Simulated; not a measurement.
# PdRb2Br6Cl, PBE: a self-consistent calculation at fixed positions

Program: an electronic-structure code (development build), plane waves with its own PAW datasets. The cell is a crystal's, with a point defect. It was generated, and needn't be a real material.

## Input

Lengths are in Å, energies in eV and positions fractional. Keys for the starting density, mixing and convergence are left out.

```yaml
crystal:
  lattice:
    - [-0.133036, 5.100772, 4.849255]
    - [4.911771, -0.074622, 4.790841]
    - [4.92574, 5.056327, -0.088592]
  atoms:
    - { symbol: Pd, position: [0.005783, 0.982013, 0.996262] }
    - { symbol: Rb, position: [0.247132, 0.257654, 0.249726] }
    - { symbol: Rb, position: [0.749856, 0.745685, 0.748108] }
    - { symbol: Br, position: [0.738212, 0.247086, 0.247752] }
    - { symbol: Br, position: [0.245278, 0.74287, 0.251] }
    - { symbol: Br, position: [0.261383, 0.740036, 0.75165] }
    - { symbol: Br, position: [0.742806, 0.265612, 0.756974] }
    - { symbol: Br, position: [0.249915, 0.248423, 0.75546] }
    - { symbol: Br, position: [0.753596, 0.748496, 0.255305] }
    - { symbol: Cl, position: [0.569399, 0.328024, 0.54138] }
kpoints:
  mp_grid: { grid: [3, 3, 3], shift: [0.5, 0.0, 0.5] }
magnetization:
  spin_polarized: false
scf:
  occupations: { method: cold, width: 0.2101 }
  lower_state_search: "off"
hamiltonian:
  pseudopotentials: { kind: paw }
  xc: pbe
total_charge: 2
basis:
  ecutwfc: 420
```

## Result

- Free energy: -31300.9903 eV per cell, -3130.0990 eV per atom (its zero depends on the PAW datasets)
- Energy extrapolated to zero smearing: -31300.9853 eV per cell
- Valence electrons: 83
- k-points at the start of the run: 14
- Spin: not polarised

Electrons near each atom are the smooth valence density's integral over a sphere (radii in Å: Pd 1.40, Rb 1.40, Br 1.40, Cl 1.28). The spheres may overlap, only waves up to 11 Å⁻¹ are summed, and the values aren't ionic charges.

| Atom | Electrons |
|---|---|
| Pd 1 | 17.33 |
| Rb 2 | 7.44 |
| Rb 3 | 7.44 |
| Br 4 | 6.32 |
| Br 5 | 5.95 |
| Br 6 | 5.98 |
| Br 7 | 6.15 |
| Br 8 | 6.21 |
| Br 9 | 6.03 |
| Cl 10 | 6.62 |

Long-wave Fourier components of the smooth valence density, as its integral over the cell times exp(-iG·r), in electrons:

| h k l | d, Å | Re | Im |
|---|---|---|---|
| 1 0 0 | 5.847 | 10.0 | 1.66 |
| 0 0 1 | 5.782 | 10.6 | 1.74 |
| 0 1 0 | 5.752 | 11.4 | -2.79 |
| 1 1 1 | 5.642 | 12.6 | -0.39 |
| 1 0 1 | 5.115 | 16.0 | -4.35 |
| 0 1 1 | 4.983 | 15.4 | 4.73 |
| 1 1 0 | 4.863 | 15.8 | 4.78 |
| 1 -1 0 | 3.612 | 15.9 | -6.21 |
| 0 1 -1 | 3.536 | 16.4 | 4.90 |
| 1 0 -1 | 3.533 | 19.4 | -1.18 |
| 1 1 2 | 3.527 | 19.4 | 1.70 |
| 2 1 1 | 3.513 | 19.4 | 1.24 |
| 1 2 1 | 3.429 | 15.4 | 5.88 |
| 2 0 1 | 3.086 | 9.41 | 2.60 |

This state isn't known to be the ground state.
